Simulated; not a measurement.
# Na2Gd2S4, PBEsol: a self-consistent calculation at fixed positions

Program: an electronic-structure code (development build), plane waves with its own PAW datasets. The cell is disordered. It was generated, and needn't be a real material.

## Input

Lengths are in Å, energies in eV and positions fractional. Keys for the starting density, mixing and convergence are left out.

```yaml
crystal:
  lattice:
    - [6.214157, -0.786808, 0.132108]
    - [-0.509645, 5.846249, -1.187622]
    - [-1.11401, -0.54102, 6.006549]
  atoms:
    - { symbol: Na, position: [0.969652, 0.882571, 0.287389] }
    - { symbol: Na, position: [0.829359, 0.08565, 0.770435] }
    - { symbol: Gd, position: [0.371247, 0.603664, 0.504405] }
    - { symbol: Gd, position: [0.457182, 0.962704, 0.10259] }
    - { symbol: S, position: [0.266181, 0.386675, 0.981782] }
    - { symbol: S, position: [0.998261, 0.564524, 0.768503] }
    - { symbol: S, position: [0.778404, 0.447612, 0.371424] }
    - { symbol: S, position: [0.641593, 0.528145, 0.919879] }
kpoints:
  mp_grid: { grid: [3, 3, 3], shift: [0.5, 0.0, 0.0] }
magnetization:
  spin_polarized: false
scf:
  occupations: { method: gaussian, width: 0.2741 }
  lower_state_search: "off"
hamiltonian:
  pseudopotentials: { kind: paw }
  xc: pbesol
basis:
  ecutwfc: 420
```

## Result

- Free energy: -24937.4123 eV per cell, -3117.1765 eV per atom (its zero depends on the PAW datasets)
- Energy extrapolated to zero smearing: -24936.3599 eV per cell
- Valence electrons: 78
- k-points at the start of the run: 14
- Spin: not polarised

Electrons near each atom are the smooth valence density's integral over a sphere (radii in Å: Na 1.40, Gd 1.40, S 1.32). The spheres may overlap, only waves up to 11 Å⁻¹ are summed, and the values aren't ionic charges.

| Atom | Electrons |
|---|---|
| Na 1 | 8.28 |
| Na 2 | 8.26 |
| Gd 3 | 15.77 |
| Gd 4 | 15.79 |
| S 5 | 5.19 |
| S 6 | 5.18 |
| S 7 | 5.16 |
| S 8 | 5.16 |

Long-wave Fourier components of the smooth valence density, as its integral over the cell times exp(-iG·r), in electrons:

| h k l | d, Å | Re | Im |
|---|---|---|---|
| 1 0 0 | 5.978 | -11.3 | -2.59 |
| 0 0 1 | 5.773 | 2.38 | -4.32 |
| 0 1 0 | 5.571 | -1.87 | 11.8 |
| 0 1 -1 | 4.813 | 9.00 | 2.28 |
| 1 -1 0 | 4.744 | -5.86 | 11.6 |
| 1 0 -1 | 4.692 | 0.11 | -3.11 |
| 1 -1 1 | 3.837 | -18.4 | -7.57 |
| 1 0 1 | 3.765 | -9.50 | 8.65 |
| 1 1 -1 | 3.667 | -17.8 | -10.6 |
| 1 1 0 | 3.628 | 8.73 | 2.99 |
| 1 -1 -1 | 3.515 | 4.31 | -8.81 |
| 0 1 1 | 3.507 | 22.3 | -15.9 |
| 2 0 0 | 2.989 | 8.24 | 22.8 |
| 2 -1 0 | 2.980 | 18.4 | -6.40 |

This state isn't known to be the ground state.
